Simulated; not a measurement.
# NiTe, r2SCAN +U with spin-orbit coupling: a self-consistent calculation at fixed positions

Program: an electronic-structure code (development build), plane waves with its own PAW datasets. The cell is a known structure type with other elements put in, at an estimated volume. It was generated, and needn't be a real material.

## Input

Lengths are in Å, energies in eV and positions fractional. Keys for the starting density, mixing and convergence are left out.

```yaml
crystal:
  lattice:
    - [0.0, 2.84345743, 2.84345743]
    - [2.84345743, 0.0, 2.84345743]
    - [2.84345743, 2.84345743, 0.0]
  atoms:
    - { symbol: Ni, position: [0.0, 0.0, 0.0] }
    - { symbol: Te, position: [0.5, 0.5, 0.5] }
kpoints:
  mp_grid: { grid: [6, 6, 6], shift: [0.0, 0.0, 0.0] }
magnetization:
  noncollinear: true
  spin_orbit: true
scf:
  occupations: { method: fermi_dirac }
hamiltonian:
  pseudopotentials: { kind: paw_fr }
  xc: r2scan
  hubbard:
    projectors: all-electron-ortho-atomic
    sites: [{ species: Ni, l: d, u: 5.72, j: 0.81 }]
basis:
  ecutwfc: 500
```

## Result

- Free energy: -12824.8241 eV per cell, -6412.4120 eV per atom (its zero depends on the PAW datasets)
- Energy extrapolated to zero smearing: -12824.7964 eV per cell
- Valence electrons: 34
- k-points at the start of the run: 16
- Spin: spinor wavefunctions, with every site's spin moment under 0.01 μB

Electrons near each atom are the smooth valence density's integral over a sphere (radii in Å: Ni 1.38, Te 1.40). The spheres may overlap, only waves up to 11 Å⁻¹ are summed, and the values aren't ionic charges.

| Atom | Electrons |
|---|---|
| Ni 1 | 17.30 |
| Te 2 | 13.89 |

Eigenvalues of the Hubbard occupation matrices (spin and orbital together):

- Ni 1 3d: 0.78 0.78 0.78 0.78 0.98 0.98 0.98 0.98 0.98 0.98

Long-wave Fourier components of the smooth valence density, as the integral over the cell of the density times exp(-iG·r), in electrons:

| h k l | d, Å | Re | Im |
|---|---|---|---|
| 0 0 1 | 3.283 | 4.16 | 0.00 |
| 0 1 0 | 3.283 | 4.16 | 0.00 |
| 1 0 0 | 3.283 | 4.16 | 0.00 |
| 1 1 1 | 3.283 | 4.16 | 0.00 |
| 0 1 1 | 2.844 | 22.2 | 0.00 |
| 1 0 1 | 2.844 | 22.2 | 0.00 |
| 1 1 0 | 2.844 | 22.2 | 0.00 |
| 0 1 -1 | 2.011 | 16.7 | 0.00 |
| 1 0 -1 | 2.011 | 16.7 | 0.00 |
| 1 1 2 | 2.011 | 16.7 | 0.00 |
| 1 2 1 | 2.011 | 16.7 | 0.00 |
| 1 -1 0 | 2.011 | 16.7 | 0.00 |
| 2 1 1 | 2.011 | 16.7 | 0.00 |
| 0 1 2 | 1.715 | 4.43 | 0.00 |

A later search on this cell and these settings reached a state 588 meV per atom lower, so the state above isn't the ground state.
